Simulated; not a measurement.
# SrO6GeTe, revPBE: a self-consistent calculation at fixed positions

Program: an electronic-structure code (development build), plane waves with its own PAW datasets. The cell matches entry 1522217 of the Crystallography Open Database, at 1.050 times its volume per atom.

## Input

Lengths are in Å, energies in eV and positions fractional. Keys for the starting density, mixing and convergence are left out.

```yaml
crystal:
  lattice:
    - [2.574346, 4.458898, 0.0]
    - [-2.574346, 4.458898, 0.0]
    - [0.0, 0.0, 5.492517]
  atoms:
    - { symbol: Sr, position: [0.0, 0.0, 0.0] }
    - { symbol: O, position: [0.38, 0.625, 0.3111] }
    - { symbol: O, position: [0.995, 0.38, 0.3111] }
    - { symbol: O, position: [0.625, 0.995, 0.3111] }
    - { symbol: O, position: [0.995, 0.625, 0.6889] }
    - { symbol: O, position: [0.625, 0.38, 0.6889] }
    - { symbol: O, position: [0.38, 0.995, 0.6889] }
    - { symbol: Ge, position: [0.6667, 0.6666, 0.5] }
    - { symbol: Te, position: [0.3333, 0.3334, 0.5] }
kpoints:
  mp_grid: { grid: [4, 4, 4], shift: [0.0, 0.0, 0.5] }
magnetization:
  spin_polarized: false
scf:
  occupations: { method: cold, width: 0.128 }
  lower_state_search: "off"
hamiltonian:
  pseudopotentials: { kind: paw }
  xc: revpbe
basis:
  ecutwfc: 420
```

## Result

- Free energy: -18247.5281 eV per cell, -2027.5031 eV per atom (its zero depends on the PAW datasets)
- Energy extrapolated to zero smearing: -18247.5281 eV per cell
- Valence electrons: 76
- k-points at the start of the run: 20
- Spin: not polarised

Electrons near each atom are the smooth valence density's integral over a sphere (radii in Å: Sr 1.40, O 0.95, Ge 1.40, Te 1.40). The spheres may overlap, only waves up to 11 Å⁻¹ are summed, and the values aren't ionic charges.

| Atom | Electrons |
|---|---|
| Sr 1 | 7.99 |
| O 2 | 5.79 |
| O 3 | 5.79 |
| O 4 | 5.79 |
| O 5 | 5.79 |
| O 6 | 5.79 |
| O 7 | 5.79 |
| Ge 8 | 14.44 |
| Te 9 | 15.27 |

Long-wave Fourier components of the smooth valence density, as its integral over the cell times exp(-iG·r), in electrons:

| h k l | d, Å | Re | Im |
|---|---|---|---|
| 0 0 1 | 5.492 | -30.0 | 0.00 |
| 0 1 0 | 4.459 | -9.53 | 0.11 |
| 1 0 0 | 4.459 | -9.52 | 0.11 |
| 1 1 0 | 4.459 | -9.52 | -0.11 |
| 0 1 1 | 3.462 | 17.1 | -0.20 |
| 0 1 -1 | 3.462 | 17.1 | -0.20 |
| 1 0 1 | 3.462 | 17.1 | -0.20 |
| 1 0 -1 | 3.462 | 17.1 | -0.20 |
| 1 1 1 | 3.462 | 17.1 | 0.20 |
| 1 1 -1 | 3.462 | 17.1 | 0.20 |
| 0 0 2 | 2.746 | 3.40 | 0.00 |
| 1 -1 0 | 2.574 | 9.13 | 0.00 |
| 1 2 0 | 2.574 | 9.13 | 0.00 |
| 2 1 0 | 2.574 | 9.13 | 0.00 |

This state isn't known to be the ground state.
